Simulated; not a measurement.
# Co2Fe, PBEsol: a self-consistent calculation at fixed positions

Program: an electronic-structure code (development build), plane waves with its own PAW datasets. The cell is a known structure type with other elements put in, at an estimated volume. It was generated, and needn't be a real material.

## Input

Lengths are in Å, energies in eV and positions fractional. Keys for the starting density, mixing and convergence are left out.

```yaml
crystal:
  lattice:
    - [2.43485214, 0.0, 0.0]
    - [-1.21742607, 2.10864381, 0.0]
    - [0.0, 0.0, 5.96402422]
  atoms:
    - { symbol: Co, position: [0.0, 0.0, 0.0], spin: 2.06, spin_axis: [-0.54424, 0.12312, -0.82984] }
    - { symbol: Co, position: [0.333333333, 0.666666667, 0.333333333], spin: 2.06, spin_axis: [0.42965, 0.35011, -0.83236] }
    - { symbol: Fe, position: [0.666666667, 0.333333333, 0.666666667], spin: 2.75, spin_axis: [0.97389, 0.227, -0.00252] }
kpoints:
  mp_grid: { grid: [8, 8, 3], shift: [0.0, 0.0, 0.0] }
magnetization:
  noncollinear: true
  spin_orbit: false
scf:
  occupations: { method: fermi_dirac, width: 0.0599 }
hamiltonian:
  pseudopotentials: { kind: paw }
  xc: pbesol
basis:
  ecutwfc: 420
```

## Result

The moments were held by a constraint that the input above leaves out: spin_locking {"lock_directions": true}.

- Free energy: -14634.5435 eV per cell, -4878.1812 eV per atom (its zero depends on the PAW datasets)
- Energy extrapolated to zero smearing: -14634.5119 eV per cell
- Valence electrons: 50
- k-points at the start of the run: 45
- Spin: spinor wavefunctions
- Total spin moment of the cell: about (1.0, 0.8, -1.8) μB

Electrons near each atom are the smooth valence density's integral over a sphere (radii in Å: Co 1.39, Fe 1.40). The spheres may overlap, only waves up to 11 Å⁻¹ are summed, and the values aren't ionic charges. The spin moments are the program's own, under a smooth weight round each atom that overlaps its neighbours', so an atom can show some of a neighbour's spin and they needn't add up to the total.

| Atom | Electrons | Spin moment (x, y, z), μB |
|---|---|---|
| Co 1 | 17.39 | -0.58, 0.15, -0.93 |
| Co 2 | 17.39 | 0.47, 0.39, -0.92 |
| Fe 3 | 16.48 | 1.10, 0.26, -0.01 |

Long-wave Fourier components of the smooth valence density, as its integral over the cell times exp(-iG·r), in electrons:

| h k l | d, Å | Re | Im |
|---|---|---|---|
| 0 0 1 | 5.964 | 0.53 | -0.92 |
| 0 0 2 | 2.982 | 0.58 | 1.00 |
| 0 1 0 | 2.109 | 0.59 | 1.02 |
| 1 0 0 | 2.109 | 0.59 | -1.02 |
| 1 -1 0 | 2.109 | 0.59 | 1.02 |
| 0 1 1 | 1.988 | 27.2 | 0.00 |
| 0 1 -1 | 1.988 | 0.59 | -1.03 |
| 1 0 1 | 1.988 | 0.59 | 1.03 |
| 1 0 -1 | 1.988 | 27.2 | 0.00 |
| 1 -1 1 | 1.988 | 27.2 | 0.00 |
| 1 -1 -1 | 1.988 | 0.59 | -1.03 |
| 0 0 3 | 1.988 | 27.2 | 0.00 |
| 0 1 2 | 1.722 | 0.58 | -1.01 |
| 0 1 -2 | 1.722 | 23.6 | 0.00 |
